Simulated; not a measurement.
# Ca2Pd2N4, a composed functional: a self-consistent calculation at fixed positions

Program: an electronic-structure code (development build), plane waves with its own PAW datasets. The cell is a known structure type with other elements put in, at an estimated volume. It was generated, and needn't be a real material.

## Input

Lengths are in Å, energies in eV and positions fractional. Keys for the starting density, mixing and convergence are left out.

```yaml
crystal:
  lattice:
    - [3.98039809, 0.0, 0.0]
    - [0.0, 3.65399754, 0.0]
    - [0.0, 0.0, 7.62711525]
  atoms:
    - { symbol: Ca, position: [0.086, 0.0, 0.849] }
    - { symbol: Ca, position: [0.586, 0.5, 0.151] }
    - { symbol: Pd, position: [0.082, 0.0, 0.41] }
    - { symbol: Pd, position: [0.582, 0.5, 0.59] }
    - { symbol: "N", position: [0.5884, 0.0, 0.4726] }
    - { symbol: "N", position: [0.0884, 0.5, 0.5274] }
    - { symbol: "N", position: [0.1197, 0.0, 0.1627] }
    - { symbol: "N", position: [0.6197, 0.5, 0.8373] }
kpoints:
  mp_grid: { grid: [5, 5, 3], shift: [0.0, 0.5, 0.0] }
magnetization:
  spin_polarized: false
scf:
  occupations: { method: fermi_dirac }
  lower_state_search: "off"
hamiltonian:
  pseudopotentials: { kind: paw }
  xc: { exchange: r2scan, correlation: pbe }
basis:
  ecutwfc: 500
```

## Result

- Free energy: -19151.3461 eV per cell, -2393.9183 eV per atom (its zero depends on the PAW datasets)
- Energy extrapolated to zero smearing: -19151.2705 eV per cell
- Valence electrons: 76
- k-points at the start of the run: 18
- Spin: not polarised

Electrons near each atom are the smooth valence density's integral over a sphere (radii in Å: Ca 1.40, Pd 1.40, N 1.02). The spheres may overlap, only waves up to 11 Å⁻¹ are summed, and the values aren't ionic charges.

| Atom | Electrons |
|---|---|
| Ca 1 | 8.44 |
| Ca 2 | 8.44 |
| Pd 3 | 18.02 |
| Pd 4 | 18.02 |
| N 5 | 4.92 |
| N 6 | 4.92 |
| N 7 | 4.80 |
| N 8 | 4.80 |

Long-wave Fourier components of the smooth valence density, as its integral over the cell times exp(-iG·r), in electrons:

| h k l | d, Å | Re | Im |
|---|---|---|---|
| 0 0 1 | 7.627 | -22.0 | 0.00 |
| 0 0 2 | 3.814 | 10.9 | 0.00 |
| 1 0 1 | 3.529 | -5.39 | -6.96 |
| 1 0 -1 | 3.529 | 5.39 | 6.96 |
| 0 1 1 | 3.295 | 0.00 | -11.1 |
| 0 1 -1 | 3.295 | 0.00 | 11.1 |
| 1 0 2 | 2.754 | 9.57 | 19.4 |
| 1 0 -2 | 2.754 | -9.57 | -19.4 |
| 1 1 0 | 2.692 | 26.3 | -16.6 |
| 1 -1 0 | 2.692 | 26.3 | -16.6 |
| 0 1 2 | 2.638 | 0.00 | 24.7 |
| 0 1 -2 | 2.638 | 0.00 | -24.7 |
| 0 0 3 | 2.542 | -17.8 | 0.00 |
| 1 1 1 | 2.538 | -2.70 | 0.28 |

This state isn't known to be the ground state.
